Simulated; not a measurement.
# AlB2Fe2, r2SCAN: a self-consistent calculation at fixed positions

Program: an electronic-structure code (development build), plane waves with its own PAW datasets. The cell is disordered. It was generated, and needn't be a real material.

## Input

Lengths are in Å, energies in eV and positions fractional. Keys for the starting density, mixing and convergence are left out.

```yaml
crystal:
  lattice:
    - [3.117419, -0.343844, 0.374397]
    - [0.778768, 3.624508, 0.598545]
    - [-0.417507, -0.077577, 3.988838]
  atoms:
    - { symbol: Al, position: [0.326501, 0.13537, 0.109758] }
    - { symbol: B, position: [0.302152, 0.284692, 0.557055] }
    - { symbol: B, position: [0.871962, 0.882318, 0.991153] }
    - { symbol: Fe, position: [0.775902, 0.430407, 0.814537] }
    - { symbol: Fe, position: [0.850415, 0.952232, 0.484494] }
kpoints:
  mp_grid: { grid: [6, 5, 5], shift: [0.5, 0.0, 0.5] }
magnetization:
  spin_polarized: false
scf:
  occupations: { method: fermi_dirac }
  lower_state_search: "off"
hamiltonian:
  pseudopotentials: { kind: paw }
  xc: r2scan
basis:
  ecutwfc: 500
```

## Result

- Free energy: -9820.7197 eV per cell, -1964.1439 eV per atom (its zero depends on the PAW datasets)
- Energy extrapolated to zero smearing: -9820.6666 eV per cell
- Valence electrons: 41
- k-points at the start of the run: 75
- Spin: not polarised

Electrons near each atom are the smooth valence density's integral over a sphere (radii in Å: Al 1.40, B 1.15, Fe 1.40). The spheres may overlap, only waves up to 11 Å⁻¹ are summed, and the values aren't ionic charges.

| Atom | Electrons |
|---|---|
| Al 1 | 3.86 |
| B 2 | 3.23 |
| B 3 | 3.43 |
| Fe 4 | 16.96 |
| Fe 5 | 16.81 |

Long-wave Fourier components of the smooth valence density, as its integral over the cell times exp(-iG·r), in electrons:

| h k l | d, Å | Re | Im |
|---|---|---|---|
| 0 0 1 | 3.983 | -6.76 | 10.8 |
| 0 1 0 | 3.703 | 2.33 | -3.03 |
| 1 0 0 | 3.136 | 9.16 | 20.3 |
| 0 1 1 | 2.886 | -8.28 | -14.0 |
| 0 1 -1 | 2.567 | -17.1 | 6.66 |
| 1 1 0 | 2.545 | 5.12 | 1.34 |
| 1 0 1 | 2.468 | -12.5 | -1.78 |
| 1 0 -1 | 2.460 | 3.81 | -3.58 |
| 1 -1 0 | 2.266 | 3.76 | -2.20 |
| 1 1 1 | 2.230 | 7.42 | -9.98 |
| 1 1 -1 | 2.068 | -9.59 | -12.7 |
| 1 -1 -1 | 2.031 | -15.6 | -2.70 |
| 0 0 2 | 1.992 | 3.16 | 7.56 |
| 1 -1 1 | 1.913 | -1.56 | -11.7 |

This state isn't known to be the ground state.
